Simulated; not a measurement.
# BrCl4, a composed functional: a self-consistent calculation at fixed positions

Program: an electronic-structure code (development build), plane waves with its own PAW datasets. The system is an isolated atom, molecule or cluster in a periodic box.

## Input

Lengths are in Å, energies in eV and positions fractional. Keys for the starting density, mixing and convergence are left out.

```yaml
crystal:
  lattice:
    - [12.525302, 0.0, 0.0]
    - [0.0, 12.525302, 0.0]
    - [0.0, 0.0, 12.525302]
  atoms:
    - { symbol: Br, position: [0.5, 0.5, 0.5] }
    - { symbol: Cl, position: [0.604831563, 0.604831563, 0.604831563] }
    - { symbol: Cl, position: [0.604831563, 0.395168437, 0.395168437] }
    - { symbol: Cl, position: [0.395168437, 0.604831563, 0.395168437] }
    - { symbol: Cl, position: [0.395168437, 0.395168437, 0.604831563] }
kpoints:
  mp_grid: { grid: [1, 1, 1], shift: [0.0, 0.0, 0.0] }
magnetization:
  spin_polarized: true
scf:
  occupations: { method: fermi_dirac }
hamiltonian:
  pseudopotentials: { kind: paw }
  xc: { exchange: rpbe, correlation: vwn5 }
basis:
  ecutwfc: 420
```

## Result

- Free energy: -7233.6666 eV per cell, -1446.7333 eV per atom (its zero depends on the PAW datasets)
- Energy extrapolated to zero smearing: -7233.5563 eV per cell
- Valence electrons: 35
- k-points at the start of the run: 1
- Spin: collinear
- Total spin moment of the cell: about -0.8 μB

Electrons near each atom are the smooth valence density's integral over a sphere (radii in Å: Br 1.40, Cl 1.28). The spheres may overlap, only waves up to 11 Å⁻¹ are summed, and the values aren't ionic charges. The spin moments are the program's own, from other spheres that don't overlap.

| Atom | Electrons | Spin moment, μB |
|---|---|---|
| Br 1 | 6.13 | -0.25 |
| Cl 2 | 6.12 | -0.09 |
| Cl 3 | 6.12 | -0.09 |
| Cl 4 | 6.12 | -0.09 |
| Cl 5 | 6.12 | -0.09 |

Long-wave Fourier components of the smooth valence density, as its integral over the cell times exp(-iG·r), in electrons:

| h k l | d, Å | Re | Im |
|---|---|---|---|
| 0 0 1 | 12.525 | -27.8 | 0.00 |
| 0 1 0 | 12.525 | -27.8 | 0.00 |
| 1 0 0 | 12.525 | -27.8 | 0.00 |
| 0 1 1 | 8.857 | 22.2 | 0.00 |
| 0 1 -1 | 8.857 | 22.2 | 0.00 |
| 1 0 1 | 8.857 | 22.2 | 0.00 |
| 1 0 -1 | 8.857 | 22.2 | 0.00 |
| 1 1 0 | 8.857 | 22.2 | 0.00 |
| 1 -1 0 | 8.857 | 22.2 | 0.00 |
| 1 1 1 | 7.231 | -17.9 | -5.66 |
| 1 1 -1 | 7.231 | -17.9 | 5.66 |
| 1 -1 1 | 7.231 | -17.9 | 5.66 |
| 1 -1 -1 | 7.231 | -17.9 | -5.66 |
| 0 0 2 | 6.263 | 11.3 | 0.00 |

This state isn't known to be the ground state.
